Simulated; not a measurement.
# NaIRb2Te6, a composed functional: a self-consistent calculation at fixed positions

Program: an electronic-structure code (development build), plane waves with its own PAW datasets. The cell is a known structure type with other elements put in, then strained and with its atoms displaced. It was generated, and needn't be a real material.

## Input

Lengths are in Å, energies in eV and positions fractional. Keys for the starting density, mixing and convergence are left out.

```yaml
crystal:
  lattice:
    - [-0.176249, 5.279135, 5.302343]
    - [5.0718, -0.186844, 5.312939]
    - [5.050534, 5.268464, -0.165578]
  atoms:
    - { symbol: Na, position: [0.485042, 0.519341, 0.499361] }
    - { symbol: I, position: [0.994482, 0.961752, 0.025862] }
    - { symbol: Rb, position: [0.302357, 0.241701, 0.235907] }
    - { symbol: Rb, position: [0.75148, 0.764226, 0.757911] }
    - { symbol: Te, position: [0.735504, 0.260834, 0.237945] }
    - { symbol: Te, position: [0.263885, 0.727265, 0.234988] }
    - { symbol: Te, position: [0.268008, 0.745709, 0.7761] }
    - { symbol: Te, position: [0.820469, 0.254788, 0.724341] }
    - { symbol: Te, position: [0.194283, 0.245955, 0.789567] }
    - { symbol: Te, position: [0.756544, 0.759467, 0.258319] }
kpoints:
  mp_grid: { grid: [2, 2, 2], shift: [0, 0, 0] }
magnetization:
  spin_polarized: false
scf:
  occupations: { method: fermi_dirac }
hamiltonian:
  pseudopotentials: { kind: paw }
  xc: { preset: r2scan0, exx: 0.346 }
basis:
  ecutwfc: 500
```

## Result

The hybrid ran on the mesh above. Its free energy and density were then corrected to a 3×3×3 mesh, by adding the change that an r2SCAN run showed between the two meshes.

- Free energy: -57534.6921 eV per cell, -5753.4692 eV per atom (its zero depends on the PAW datasets)
- Valence electrons: 140
- k-points at the start of the run: 8
- Spin: not polarised

Electrons near each atom are the smooth valence density's integral over a sphere (radii in Å: Na 1.40, I 1.40, Rb 1.40, Te 1.40). The spheres may overlap, only waves up to 11 Å⁻¹ are summed, and the values aren't ionic charges.

| Atom | Electrons |
|---|---|
| Na 1 | 8.66 |
| I 2 | 15.72 |
| Rb 3 | 7.50 |
| Rb 4 | 7.48 |
| Te 5 | 14.20 |
| Te 6 | 14.25 |
| Te 7 | 14.33 |
| Te 8 | 14.14 |
| Te 9 | 14.17 |
| Te 10 | 14.41 |

Long-wave Fourier components of the smooth valence density, as its integral over the cell times exp(-iG·r), in electrons:

| h k l | d, Å | Re | Im |
|---|---|---|---|
| 0 1 0 | 6.198 | 4.54 | 4.31 |
| 1 0 0 | 6.190 | 11.4 | -0.32 |
| 0 0 1 | 6.164 | 12.3 | -3.17 |
| 1 1 1 | 5.915 | 21.3 | 0.79 |
| 1 1 0 | 5.386 | 34.0 | -3.59 |
| 1 0 1 | 5.362 | 34.6 | 3.32 |
| 0 1 1 | 5.145 | 33.5 | 2.27 |
| 0 1 -1 | 3.866 | 6.56 | 2.53 |
| 1 -1 0 | 3.785 | 7.19 | 8.19 |
| 1 0 -1 | 3.778 | 6.15 | -14.5 |
| 2 1 1 | 3.738 | 9.57 | 0.94 |
| 1 2 1 | 3.665 | 5.52 | 3.26 |
| 1 1 2 | 3.643 | 8.07 | -4.25 |
| 1 1 -1 | 3.279 | -9.26 | 4.88 |

This state isn't known to be the ground state.
